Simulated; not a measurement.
# Cr2, a composed functional: a self-consistent calculation at fixed positions

Program: an electronic-structure code (development build), plane waves with its own PAW datasets. The cell is a known structure type with other elements put in, at an estimated volume. It was generated, and needn't be a real material.

## Input

Lengths are in Å, energies in eV and positions fractional. Keys for the starting density, mixing and convergence are left out.

```yaml
crystal:
  lattice:
    - [3.308169, 0.0, 0.0]
    - [-1.654084, 0.954988, 2.885549]
    - [1.654084, -2.864963, 0.0]
  atoms:
    - { symbol: Cr, position: [0.23349, 0.70047, 0.23349] }
    - { symbol: Cr, position: [0.76651, 0.29953, 0.76651] }
kpoints:
  mp_grid: { grid: [7, 6, 7], shift: [0.0, 0.5, 0.0] }
magnetization:
  spin_polarized: false
scf:
  occupations: { method: methfessel_paxton, width: 0.0163 }
  lower_state_search: "off"
hamiltonian:
  pseudopotentials: { kind: paw }
  xc: { exchange: slater, correlation: pbe }
basis:
  ecutwfc: 420
```

## Result

- Free energy: -6593.0504 eV per cell, -3296.5252 eV per atom (its zero depends on the PAW datasets)
- Energy extrapolated to zero smearing: -6593.0504 eV per cell
- Valence electrons: 28
- k-points at the start of the run: 84
- Spin: not polarised

Electrons near each atom are the smooth valence density's integral over a sphere (radii in Å: Cr 1.40). The spheres may overlap, only waves up to 11 Å⁻¹ are summed, and the values aren't ionic charges.

| Atom | Electrons |
|---|---|
| Cr 1 | 13.85 |
| Cr 2 | 13.85 |

Long-wave Fourier components of the smooth valence density, as its integral over the cell times exp(-iG·r), in electrons:

| h k l | d, Å | Re | Im |
|---|---|---|---|
| 0 1 0 | 2.885 | -5.70 | 0.00 |
| 1 0 0 | 2.720 | 1.86 | 0.00 |
| 0 0 1 | 2.720 | 1.86 | 0.00 |
| 1 -1 1 | 2.720 | 1.85 | 0.00 |
| 0 1 -1 | 2.389 | -15.3 | 0.00 |
| 1 0 1 | 2.389 | -15.2 | 0.00 |
| 1 -1 0 | 2.389 | -15.3 | 0.00 |
| 1 1 0 | 1.727 | 10.1 | 0.00 |
| 0 1 1 | 1.727 | 10.1 | 0.00 |
| 1 -2 1 | 1.727 | 10.1 | 0.00 |
| 2 -1 1 | 1.654 | 10.3 | 0.00 |
| 1 0 -1 | 1.654 | 10.3 | 0.00 |
| 1 -1 2 | 1.654 | 10.3 | 0.00 |
| 0 2 -1 | 1.482 | 4.32 | 0.00 |

This state isn't known to be the ground state.
